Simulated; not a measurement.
# ScSnRh2, r2SCAN: a self-consistent calculation at fixed positions

Program: an electronic-structure code (development build), plane waves with its own PAW datasets. The cell is a known structure type with other elements put in, then strained and with its atoms displaced. It was generated, and needn't be a real material.

## Input

Lengths are in Å, energies in eV and positions fractional. Keys for the starting density, mixing and convergence are left out.

```yaml
crystal:
  lattice:
    - [0.055146, 3.168357, 3.091873]
    - [3.164484, 0.030228, 3.116791]
    - [3.206219, 3.23501, -0.011507]
  atoms:
    - { symbol: Sc, position: [0.43041, 0.456215, 0.589557] }
    - { symbol: Sn, position: [0.086697, 0.933487, 0.999267] }
    - { symbol: Rh, position: [0.172546, 0.250331, 0.291337] }
    - { symbol: Rh, position: [0.767183, 0.659784, 0.760428] }
kpoints:
  mp_grid: { grid: [5, 5, 5], shift: [0.0, 0.0, 0.5] }
magnetization:
  spin_polarized: false
scf:
  occupations: { method: fermi_dirac }
  lower_state_search: "off"
hamiltonian:
  pseudopotentials: { kind: paw }
  xc: r2scan
basis:
  ecutwfc: 500
```

## Result

- Free energy: -21011.7650 eV per cell, -5252.9412 eV per atom (its zero depends on the PAW datasets)
- Energy extrapolated to zero smearing: -21011.7228 eV per cell
- Valence electrons: 59
- k-points at the start of the run: 63
- Spin: not polarised

Electrons near each atom are the smooth valence density's integral over a sphere (radii in Å: Sc 1.40, Sn 1.40, Rh 1.40). The spheres may overlap, only waves up to 11 Å⁻¹ are summed, and the values aren't ionic charges.

| Atom | Electrons |
|---|---|
| Sc 1 | 10.05 |
| Sn 2 | 12.75 |
| Rh 3 | 16.57 |
| Rh 4 | 16.62 |

Long-wave Fourier components of the smooth valence density, as its integral over the cell times exp(-iG·r), in electrons:

| h k l | d, Å | Re | Im |
|---|---|---|---|
| 0 0 1 | 3.683 | 0.88 | 4.41 |
| 1 1 1 | 3.666 | 4.12 | -1.61 |
| 0 1 0 | 3.621 | -5.14 | -0.12 |
| 1 0 0 | 3.582 | 8.50 | -6.57 |
| 1 0 1 | 3.185 | -8.16 | -5.89 |
| 0 1 1 | 3.157 | -6.56 | -0.89 |
| 1 1 0 | 3.110 | -6.49 | -6.89 |
| 1 1 2 | 2.277 | 26.1 | -0.33 |
| 0 1 -1 | 2.238 | 22.6 | 12.6 |
| 1 2 1 | 2.220 | 22.0 | 11.7 |
| 2 1 1 | 2.212 | 21.7 | 6.06 |
| 1 0 -1 | 2.210 | 20.9 | 5.66 |
| 1 -1 0 | 2.209 | 20.7 | -5.30 |
| 1 0 2 | 1.937 | -0.07 | 0.08 |

This state isn't known to be the ground state.
